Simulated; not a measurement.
# Ti3SI, a composed functional: a self-consistent calculation at fixed positions

Program: an electronic-structure code (development build), plane waves with its own PAW datasets. The cell is a known structure type with other elements put in, at an estimated volume. It was generated, and needn't be a real material.

## Input

Lengths are in Å, energies in eV and positions fractional. Keys for the starting density, mixing and convergence are left out.

```yaml
crystal:
  lattice:
    - [4.62456459, 0.0, 0.0]
    - [0.0, 4.62456459, 0.0]
    - [0.0, 0.0, 4.62456459]
  atoms:
    - { symbol: Ti, position: [0.5, 0.5, 0.0], spin: 1.0 }
    - { symbol: Ti, position: [0.0, 0.5, 0.5], spin: 1.0 }
    - { symbol: Ti, position: [0.5, 0.0, 0.5], spin: 1.0 }
    - { symbol: S, position: [0.5, 0.5, 0.5], spin: 0.0 }
    - { symbol: I, position: [0.0, 0.0, 0.0], spin: 0.0 }
kpoints:
  mp_grid: { grid: [4, 4, 4], shift: [0, 0, 0] }
magnetization:
  spin_polarized: true
scf:
  occupations: { method: fermi_dirac }
hamiltonian:
  pseudopotentials: { kind: paw }
  xc:
    exchange: pbe
    correlation: pbe
    exx: { coeff: 0.27, omega: 0.308 }
basis:
  ecutwfc: 420
```

## Result

- Free energy: -15918.2257 eV per cell, -3183.6451 eV per atom (its zero depends on the PAW datasets)
- Energy extrapolated to zero smearing: -15918.1646 eV per cell
- Valence electrons: 59
- k-points at the start of the run: 10
- Spin: collinear
- Total spin moment of the cell: about 4.0 μB

Electrons near each atom are the smooth valence density's integral over a sphere (radii in Å: Ti 1.40, S 1.32, I 1.40). The spheres may overlap, only waves up to 11 Å⁻¹ are summed, and the values aren't ionic charges. The spin moments are the program's own, from other spheres that don't overlap.

| Atom | Electrons | Spin moment, μB |
|---|---|---|
| Ti 1 | 10.96 | 0.80 |
| Ti 2 | 10.96 | 0.80 |
| Ti 3 | 10.96 | 0.80 |
| S 4 | 6.08 | -0.02 |
| I 5 | 15.04 | 0.04 |

Long-wave Fourier components of the smooth valence density, as its integral over the cell times exp(-iG·r), in electrons:

| h k l | d, Å | Re | Im |
|---|---|---|---|
| 0 0 1 | 4.625 | -0.52 | 0.00 |
| 0 1 0 | 4.625 | -0.52 | 0.00 |
| 1 0 0 | 4.625 | -0.52 | 0.00 |
| 0 1 1 | 3.270 | 6.05 | 0.00 |
| 0 1 -1 | 3.270 | 6.05 | 0.00 |
| 1 0 1 | 3.270 | 6.05 | 0.00 |
| 1 0 -1 | 3.270 | 6.05 | 0.00 |
| 1 1 0 | 3.270 | 6.05 | 0.00 |
| 1 -1 0 | 3.270 | 6.05 | 0.00 |
| 1 1 1 | 2.670 | 26.7 | 0.00 |
| 1 1 -1 | 2.670 | 26.7 | 0.00 |
| 1 -1 1 | 2.670 | 26.7 | 0.00 |
| 1 -1 -1 | 2.670 | 26.7 | 0.00 |
| 0 0 2 | 2.312 | 26.4 | 0.00 |

A later search on this cell and these settings reached a state 48 meV per atom lower, so the state above isn't the ground state.
